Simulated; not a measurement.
# YbS2RbCl4Sc4, r2SCAN: a self-consistent calculation at fixed positions

Program: an electronic-structure code (development build), plane waves with its own PAW datasets. The cell is a stack of two films. It was generated, and needn't be a real material.

## Input

Lengths are in Å, energies in eV and positions fractional. Keys for the starting density, mixing and convergence are left out.

```yaml
crystal:
  lattice:
    - [3.609822, 0.029722, 0.000344]
    - [0.071636, 8.939869, -0.087218]
    - [0.000869, -0.091354, 9.340727]
  atoms:
    - { symbol: Yb, position: [0.680756, 0.818612, 0.176516] }
    - { symbol: S, position: [0.204389, 0.599658, 0.124134] }
    - { symbol: S, position: [0.176458, 0.024869, 0.195274] }
    - { symbol: Rb, position: [0.66827, 0.312971, 0.166199] }
    - { symbol: Cl, position: [0.501571, 0.255483, 0.586129] }
    - { symbol: Cl, position: [0.977228, 0.337375, 0.883781] }
    - { symbol: Cl, position: [0.972338, 0.556184, 0.413145] }
    - { symbol: Cl, position: [0.459784, 0.620977, 0.709911] }
    - { symbol: Sc, position: [0.477553, 0.767792, 0.478689] }
    - { symbol: Sc, position: [0.013152, 0.828398, 0.777394] }
    - { symbol: Sc, position: [0.015941, 0.052971, 0.527812] }
    - { symbol: Sc, position: [0.513081, 0.115868, 0.827953] }
kpoints:
  mp_grid: { grid: [5, 2, 2], shift: [0.5, 0.0, 0.0] }
magnetization:
  spin_polarized: false
scf:
  occupations: { method: gaussian, width: 0.272 }
  lower_state_search: standard
hamiltonian:
  pseudopotentials: { kind: paw }
  xc: r2scan
basis:
  ecutwfc: 500
```

## Result

- Free energy: -31808.0184 eV per cell, -2650.6682 eV per atom (its zero depends on the PAW datasets)
- Energy extrapolated to zero smearing: -31807.8450 eV per cell
- Valence electrons: 117
- k-points at the start of the run: 12
- Spin: not polarised

Electrons near each atom are the smooth valence density's integral over a sphere (radii in Å: Yb 1.40, S 1.32, Rb 1.40, Cl 1.28, Sc 1.40). The spheres may overlap, only waves up to 11 Å⁻¹ are summed, and the values aren't ionic charges.

| Atom | Electrons |
|---|---|
| Yb 1 | 22.13 |
| S 2 | 5.30 |
| S 3 | 5.37 |
| Rb 4 | 7.52 |
| Cl 5 | 6.27 |
| Cl 6 | 6.24 |
| Cl 7 | 6.24 |
| Cl 8 | 6.27 |
| Sc 9 | 9.43 |
| Sc 10 | 9.37 |
| Sc 11 | 9.40 |
| Sc 12 | 9.33 |

Long-wave Fourier components of the smooth valence density, as its integral over the cell times exp(-iG·r), in electrons:

| h k l | d, Å | Re | Im |
|---|---|---|---|
| 0 0 1 | 9.339 | -1.40 | -6.48 |
| 0 1 0 | 8.938 | 15.9 | 19.3 |
| 0 1 -1 | 6.521 | -16.7 | -3.25 |
| 0 1 1 | 6.395 | 15.1 | -0.96 |
| 0 0 2 | 4.670 | -14.4 | -17.1 |
| 0 2 0 | 4.469 | -19.5 | 6.11 |
| 0 1 -2 | 4.172 | -15.9 | -5.69 |
| 0 1 2 | 4.106 | 4.95 | -15.4 |
| 0 2 -1 | 4.062 | -18.9 | 9.17 |
| 0 2 1 | 4.001 | 8.85 | 15.7 |
| 1 0 0 | 3.610 | -7.26 | 13.0 |
| 1 0 1 | 3.367 | 12.5 | 12.1 |
| 1 0 -1 | 3.366 | -15.4 | 3.53 |
| 1 1 0 | 3.366 | -6.98 | 0.46 |

This state isn't known to be the ground state.
